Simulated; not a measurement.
# P2Sr2Ag2, r2SCAN: a self-consistent calculation at fixed positions

Program: an electronic-structure code (development build), plane waves with its own PAW datasets. The cell is strained, with displaced atoms. It was generated, and needn't be a real material.

## Input

Lengths are in Å, energies in eV and positions fractional. Keys for the starting density, mixing and convergence are left out.

```yaml
crystal:
  lattice:
    - [4.471531, -0.014824, -0.031562]
    - [-2.248604, 3.894883, 0.03096]
    - [-0.058916, 0.032716, 8.31024]
  atoms:
    - { symbol: P, position: [0.342564, 0.672762, 0.247649] }
    - { symbol: P, position: [0.67252, 0.333998, 0.755249] }
    - { symbol: Sr, position: [0.988776, 0.997384, 0.999208] }
    - { symbol: Sr, position: [0.003835, 0.990814, 0.502766] }
    - { symbol: Ag, position: [0.344568, 0.671269, 0.753926] }
    - { symbol: Ag, position: [0.660239, 0.326402, 0.247338] }
kpoints:
  mp_grid: { grid: [5, 5, 2], shift: [0.5, 0.5, 0.5] }
magnetization:
  spin_polarized: false
scf:
  occupations: { method: fermi_dirac }
  lower_state_search: "off"
hamiltonian:
  pseudopotentials: { kind: paw }
  xc: r2scan
basis:
  ecutwfc: 500
```

## Result

- Free energy: -23841.7426 eV per cell, -3973.6238 eV per atom (its zero depends on the PAW datasets)
- Energy extrapolated to zero smearing: -23841.7423 eV per cell
- Valence electrons: 68
- k-points at the start of the run: 25
- Spin: not polarised

Electrons near each atom are the smooth valence density's integral over a sphere (radii in Å: P 1.39, Sr 1.40, Ag 1.40). The spheres may overlap, only waves up to 11 Å⁻¹ are summed, and the values aren't ionic charges.

| Atom | Electrons |
|---|---|
| P 1 | 4.48 |
| P 2 | 4.49 |
| Sr 3 | 8.01 |
| Sr 4 | 7.99 |
| Ag 5 | 18.17 |
| Ag 6 | 18.17 |

Long-wave Fourier components of the smooth valence density, as the integral over the cell of the density times exp(-iG·r), in electrons:

| h k l | d, Å | Re | Im |
|---|---|---|---|
| 0 0 1 | 8.309 | 0.97 | 0.18 |
| 0 0 2 | 4.155 | -23.8 | 0.20 |
| 0 1 0 | 3.887 | -4.67 | 0.40 |
| 1 -1 0 | 3.887 | -5.24 | 0.23 |
| 1 0 0 | 3.865 | -7.14 | 0.67 |
| 1 -1 -1 | 3.543 | 19.9 | 0.25 |
| 0 1 1 | 3.532 | -20.7 | -0.32 |
| 1 0 -1 | 3.516 | -19.5 | 0.50 |
| 0 1 -1 | 3.511 | 20.1 | -0.02 |
| 1 -1 1 | 3.499 | -20.5 | 1.36 |
| 1 0 1 | 3.493 | 18.7 | 0.44 |
| 1 -1 -2 | 2.862 | 22.8 | -0.20 |
| 0 1 2 | 2.850 | 20.8 | 0.14 |
| 1 0 -2 | 2.842 | 22.8 | 0.16 |

This state isn't known to be the ground state.
